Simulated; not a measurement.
# P4W2, r2SCAN: a self-consistent calculation at fixed positions

Program: an electronic-structure code (development build), plane waves with its own PAW datasets. The cell matches entry 1537276 of the Crystallography Open Database, at 1.047 times its volume per atom.

## Input

Lengths are in Å, energies in eV and positions fractional. Keys for the starting density, mixing and convergence are left out.

```yaml
crystal:
  lattice:
    - [4.31567948, 1.60847913, 0.0]
    - [4.31567948, -1.60847913, 0.0]
    - [3.71792233, 0.0, -6.60714281]
  atoms:
    - { symbol: P, position: [0.138, 0.138, 0.9759] }
    - { symbol: P, position: [0.862, 0.862, 0.0241] }
    - { symbol: P, position: [0.5988, 0.5988, 0.6032] }
    - { symbol: P, position: [0.4012, 0.4012, 0.3968] }
    - { symbol: W, position: [0.8418, 0.8418, 0.7065] }
    - { symbol: W, position: [0.1582, 0.1582, 0.2935] }
kpoints:
  mp_grid: { grid: [6, 6, 3], shift: [0.0, 0.0, 0.5] }
magnetization:
  spin_polarized: false
scf:
  occupations: { method: fermi_dirac, width: 0.0193 }
  lower_state_search: "off"
hamiltonian:
  pseudopotentials: { kind: paw }
  xc: r2scan
basis:
  ecutwfc: 500
```

## Result

- Free energy: -23833.4573 eV per cell, -3972.2429 eV per atom (its zero depends on the PAW datasets)
- Energy extrapolated to zero smearing: -23833.4555 eV per cell
- Valence electrons: 48
- k-points at the start of the run: 34
- Spin: not polarised

Electrons near each atom are the smooth valence density's integral over a sphere (radii in Å: P 1.39, W 1.40). The spheres may overlap, only waves up to 11 Å⁻¹ are summed, and the values aren't ionic charges.

| Atom | Electrons |
|---|---|
| P 1 | 4.91 |
| P 2 | 4.91 |
| P 3 | 4.79 |
| P 4 | 4.79 |
| W 5 | 12.65 |
| W 6 | 12.65 |

Long-wave Fourier components of the smooth valence density, as its integral over the cell times exp(-iG·r), in electrons:

| h k l | d, Å | Re | Im |
|---|---|---|---|
| 0 0 1 | 6.607 | -4.98 | 0.00 |
| 1 1 1 | 4.298 | -13.6 | 0.00 |
| 1 1 0 | 3.761 | -6.55 | 0.00 |
| 1 1 2 | 3.463 | 10.8 | 0.00 |
| 0 0 2 | 3.304 | -8.81 | 0.00 |
| 0 1 0 | 2.958 | 7.37 | 0.00 |
| 1 0 0 | 2.958 | 7.37 | 0.00 |
| 0 1 1 | 2.918 | -10.2 | 0.00 |
| 1 0 1 | 2.918 | -10.2 | 0.00 |
| 1 1 -1 | 2.741 | 9.73 | 0.00 |
| 0 1 -1 | 2.524 | 11.1 | 0.00 |
| 1 0 -1 | 2.524 | 11.1 | 0.00 |
| 1 1 3 | 2.512 | 6.65 | 0.00 |
| 0 1 2 | 2.451 | 1.91 | 0.00 |

This state isn't known to be the ground state.
